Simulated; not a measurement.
# Yb2Te2, r2SCAN: a self-consistent calculation at fixed positions

Program: an electronic-structure code (development build), plane waves with its own PAW datasets. The cell matches entry 1010893 of the Crystallography Open Database, at 0.971 times its volume per atom.

## Input

Lengths are in Å, energies in eV and positions fractional. Keys for the starting density, mixing and convergence are left out.

```yaml
crystal:
  lattice:
    - [3.13922229, 6.27844458, 3.13922229]
    - [3.13922229, 0.0, 3.13922229]
    - [-3.13922229, 0.0, 3.13922229]
  atoms:
    - { symbol: Yb, position: [0.0, 0.0, 0.0] }
    - { symbol: Yb, position: [0.5, 0.0, 0.5] }
    - { symbol: Te, position: [0.0, 0.5, 0.5] }
    - { symbol: Te, position: [0.5, 0.5, 0.0] }
kpoints:
  mp_grid: { grid: [3, 5, 4], shift: [0.0, 0.0, 0.5] }
magnetization:
  spin_polarized: true
scf:
  occupations: { method: fermi_dirac }
hamiltonian:
  pseudopotentials: { kind: paw }
  xc: r2scan
basis:
  ecutwfc: 500
```

## Result

- Free energy: -41608.6797 eV per cell, -10402.1699 eV per atom (its zero depends on the PAW datasets)
- Energy extrapolated to zero smearing: -41608.6296 eV per cell
- Valence electrons: 80
- k-points at the start of the run: 16
- Spin: collinear, with every site's spin moment under 0.01 μB

Electrons near each atom are the smooth valence density's integral over a sphere (radii in Å: Yb 1.40, Te 1.40). The spheres may overlap, only waves up to 11 Å⁻¹ are summed, and the values aren't ionic charges.

| Atom | Electrons |
|---|---|
| Yb 1 | 22.02 |
| Yb 2 | 22.02 |
| Te 3 | 14.30 |
| Te 4 | 14.30 |

Long-wave Fourier components of the smooth valence density, as its integral over the cell times exp(-iG·r), in electrons:

| h k l | d, Å | Re | Im |
|---|---|---|---|
| 0 1 0 | 3.625 | 14.4 | 0.00 |
| 1 0 1 | 3.625 | 14.4 | 0.00 |
| 1 0 -1 | 3.625 | 14.4 | 0.00 |
| 2 1 0 | 3.625 | 14.4 | 0.00 |
| 1 1 1 | 3.139 | 53.4 | 0.00 |
| 1 1 -1 | 3.139 | 53.4 | 0.00 |
| 2 0 0 | 3.139 | 53.4 | 0.00 |
| 0 0 2 | 2.220 | 40.2 | 0.00 |
| 1 -1 1 | 2.220 | 40.2 | 0.00 |
| 1 -1 -1 | 2.220 | 40.2 | 0.00 |
| 2 2 0 | 2.220 | 40.2 | 0.00 |
| 3 1 1 | 2.220 | 40.2 | 0.00 |
| 3 1 -1 | 2.220 | 40.2 | 0.00 |
| 0 1 2 | 1.893 | 11.7 | 0.00 |

This state isn't known to be the ground state.
